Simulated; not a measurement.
# Os2B4, PBE with spin-orbit coupling: a self-consistent calculation at fixed positions

Program: an electronic-structure code (development build), plane waves with its own PAW datasets. The cell matches entry 1510803 of the Crystallography Open Database, at 1.001 times its volume per atom.

## Input

Lengths are in Å, energies in eV and positions fractional. Keys for the starting density, mixing and convergence are left out.

```yaml
crystal:
  lattice:
    - [4.685368, 0.0, 0.0]
    - [0.0, 2.872839, 0.0]
    - [0.0, 0.0, 4.097197]
  atoms:
    - { symbol: Os, position: [0.25, 0.25, 0.1535], spin: 2, spin_axis: [0.0, 0.0, 1.0] }
    - { symbol: Os, position: [0.75, 0.75, 0.8465], spin: 2, spin_axis: [0.0, 0.0, 1.0] }
    - { symbol: B, position: [0.058, 0.25, 0.632] }
    - { symbol: B, position: [0.442, 0.25, 0.632] }
    - { symbol: B, position: [0.558, 0.75, 0.368] }
    - { symbol: B, position: [0.942, 0.75, 0.368] }
kpoints:
  mp_grid: { grid: [4, 6, 5], shift: [0.0, 0.5, 0.5] }
magnetization:
  noncollinear: true
  spin_orbit: true
scf:
  occupations: { method: fermi_dirac }
hamiltonian:
  pseudopotentials: { kind: paw_fr }
  xc: pbe
basis:
  ecutwfc: 420
```

## Result

- Free energy: -23452.4699 eV per cell, -3908.7450 eV per atom (its zero depends on the PAW datasets)
- Energy extrapolated to zero smearing: -23452.4420 eV per cell
- Valence electrons: 44
- k-points at the start of the run: 27
- Spin: spinor wavefunctions, with every site's spin moment under 0.01 μB

Electrons near each atom are the smooth valence density's integral over a sphere (radii in Å: Os 1.40, B 1.15). The spheres may overlap, only waves up to 11 Å⁻¹ are summed, and the values aren't ionic charges.

| Atom | Electrons |
|---|---|
| Os 1 | 15.38 |
| Os 2 | 15.38 |
| B 3 | 3.41 |
| B 4 | 3.41 |
| B 5 | 3.41 |
| B 6 | 3.41 |

Long-wave Fourier components of the smooth valence density, as its integral over the cell times exp(-iG·r), in electrons:

| h k l | d, Å | Re | Im |
|---|---|---|---|
| 0 0 1 | 4.097 | 7.86 | 0.00 |
| 1 0 1 | 3.084 | -13.8 | 0.00 |
| 1 0 -1 | 3.084 | 13.8 | 0.00 |
| 1 1 0 | 2.449 | -15.5 | 0.00 |
| 1 -1 0 | 2.449 | 15.5 | 0.00 |
| 0 1 1 | 2.352 | -8.51 | 0.00 |
| 0 1 -1 | 2.352 | 8.51 | 0.00 |
| 2 0 0 | 2.343 | -10.8 | 0.00 |
| 1 1 1 | 2.102 | -5.64 | 0.00 |
| 1 1 -1 | 2.102 | -5.64 | 0.00 |
| 1 -1 1 | 2.102 | 5.64 | 0.00 |
| 1 -1 -1 | 2.102 | 5.64 | 0.00 |
| 0 0 2 | 2.049 | -4.16 | 0.00 |
| 2 0 1 | 2.034 | -7.02 | 0.00 |

This state isn't known to be the ground state.
